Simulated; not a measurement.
# Ba2Mg2F8, r2SCAN: a self-consistent calculation at fixed positions

Program: an electronic-structure code (development build), plane waves with its own PAW datasets. The cell is strained, with displaced atoms. It was generated, and needn't be a real material.

## Input

Lengths are in Å, energies in eV and positions fractional. Keys for the starting density, mixing and convergence are left out.

```yaml
crystal:
  lattice:
    - [4.022273, 0.009897, 0.007285]
    - [1.993737, -7.068325, -0.001662]
    - [-0.010277, -0.004256, -5.688256]
  atoms:
    - { symbol: Ba, position: [0.875738, 0.303789, 0.453983] }
    - { symbol: Ba, position: [0.070678, 0.711735, 0.987629] }
    - { symbol: Mg, position: [0.394489, 0.147997, 0.983127] }
    - { symbol: Mg, position: [0.554947, 0.817267, 0.49856] }
    - { symbol: F, position: [0.326994, 0.400324, 0.241652] }
    - { symbol: F, position: [0.653334, 0.642622, 0.679832] }
    - { symbol: F, position: [0.27804, 0.317491, 0.719093] }
    - { symbol: F, position: [0.618652, 0.670723, 0.274337] }
    - { symbol: F, position: [0.459912, 0.071869, 0.268982] }
    - { symbol: F, position: [0.481879, 0.962488, 0.802014] }
    - { symbol: F, position: [0.932686, 0.13585, 0.018828] }
    - { symbol: F, position: [0.045354, 0.836748, 0.510695] }
kpoints:
  mp_grid: { grid: [5, 3, 3], shift: [0.0, 0.5, 0.0] }
magnetization:
  spin_polarized: false
scf:
  occupations: { method: fermi_dirac }
  lower_state_search: "off"
hamiltonian:
  pseudopotentials: { kind: paw }
  xc: r2scan
basis:
  ecutwfc: 500
```

## Result

- Free energy: -22280.8775 eV per cell, -1856.7398 eV per atom (its zero depends on the PAW datasets)
- Energy extrapolated to zero smearing: -22280.8775 eV per cell
- Valence electrons: 96
- k-points at the start of the run: 23
- Spin: not polarised

Electrons near each atom are the smooth valence density's integral over a sphere (radii in Å: Ba 1.40, Mg 1.40, F 0.96). The spheres may overlap, only waves up to 11 Å⁻¹ are summed, and the values aren't ionic charges.

| Atom | Electrons |
|---|---|
| Ba 1 | 7.48 |
| Ba 2 | 7.34 |
| Mg 3 | 11.38 |
| Mg 4 | 11.88 |
| F 5 | 6.78 |
| F 6 | 6.89 |
| F 7 | 6.81 |
| F 8 | 6.87 |
| F 9 | 6.84 |
| F 10 | 6.87 |
| F 11 | 6.79 |
| F 12 | 6.77 |

Long-wave Fourier components of the smooth valence density, as its integral over the cell times exp(-iG·r), in electrons:

| h k l | d, Å | Re | Im |
|---|---|---|---|
| 0 1 0 | 7.073 | 9.56 | 1.57 |
| 0 0 1 | 5.688 | -3.38 | -1.98 |
| 0 1 1 | 4.436 | 3.23 | -11.7 |
| 0 1 -1 | 4.429 | 10.0 | -17.4 |
| 1 0 0 | 3.874 | -17.9 | -4.48 |
| 1 1 0 | 3.864 | -20.6 | -4.82 |
| 0 2 0 | 3.537 | -15.9 | -4.21 |
| 1 0 -1 | 3.208 | 1.57 | -10.8 |
| 1 1 -1 | 3.201 | -4.01 | 15.0 |
| 1 0 1 | 3.196 | 3.62 | -7.40 |
| 1 1 1 | 3.192 | 1.82 | 5.19 |
| 1 -1 0 | 3.068 | 8.79 | 1.12 |
| 1 2 0 | 3.053 | 3.60 | 2.28 |
| 0 2 1 | 3.005 | 2.35 | -24.3 |

This state isn't known to be the ground state.
